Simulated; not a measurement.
# OCFH, PBE: a self-consistent calculation at fixed positions

Program: an electronic-structure code (development build), plane waves with its own PAW datasets. The system is an isolated atom, molecule or cluster in a periodic box.

## Input

Lengths are in Å, energies in eV and positions fractional. Keys for the starting density, mixing and convergence are left out.

```yaml
crystal:
  lattice:
    - [10.892746, 0.0, 0.0]
    - [0.0, 11.470688, 0.0]
    - [0.0, 0.0, 9.81981]
  atoms:
    - { symbol: O, position: [0.523488694, 0.466565395, 0.544974586] }
    - { symbol: C, position: [0.482884949, 0.552443978, 0.455025414], spin: 2.0 }
    - { symbol: F, position: [0.573876512, 0.385099828, 0.475664221] }
    - { symbol: H, position: [0.426123488, 0.614900172, 0.508854786] }
kpoints:
  mp_grid: { grid: [1, 1, 1], shift: [0.0, 0.0, 0.0] }
magnetization:
  spin_polarized: true
scf:
  occupations: { method: fermi_dirac }
hamiltonian:
  pseudopotentials: { kind: paw }
  xc: pbe
basis:
  ecutwfc: 420
```

## Result

- Free energy: -1634.4491 eV per cell, -408.6123 eV per atom (its zero depends on the PAW datasets)
- Energy extrapolated to zero smearing: -1634.4491 eV per cell
- Valence electrons: 18
- k-points at the start of the run: 1
- Spin: collinear, with every site's spin moment under 0.01 μB

Electrons near each atom are the smooth valence density's integral over a sphere (radii in Å: O 0.95, C 1.06, F 0.96, H 0.66). The spheres may overlap, only waves up to 11 Å⁻¹ are summed, and the values aren't ionic charges.

| Atom | Electrons |
|---|---|
| O 1 | 6.04 |
| C 2 | 4.07 |
| F 3 | 6.93 |
| H 4 | 0.88 |

Long-wave Fourier components of the smooth valence density, as its integral over the cell times exp(-iG·r), in electrons:

| h k l | d, Å | Re | Im |
|---|---|---|---|
| 0 1 0 | 11.471 | -15.2 | -3.93 |
| 1 0 0 | 10.893 | -16.6 | 3.15 |
| 0 0 1 | 9.820 | -16.8 | -0.56 |
| 1 1 0 | 7.899 | 16.6 | 1.01 |
| 1 -1 0 | 7.899 | 11.6 | -5.87 |
| 0 1 1 | 7.460 | 14.2 | 4.09 |
| 0 1 -1 | 7.460 | 14.2 | 3.56 |
| 1 0 1 | 7.294 | 15.6 | -2.58 |
| 1 0 -1 | 7.294 | 15.3 | -3.45 |
| 1 1 1 | 6.155 | -15.6 | -1.47 |
| 1 1 -1 | 6.155 | -15.4 | -0.59 |
| 1 -1 1 | 6.155 | -10.6 | 5.77 |
| 1 -1 -1 | 6.155 | -10.7 | 5.59 |
| 0 2 0 | 5.735 | 8.60 | 5.70 |

This state isn't known to be the ground state.
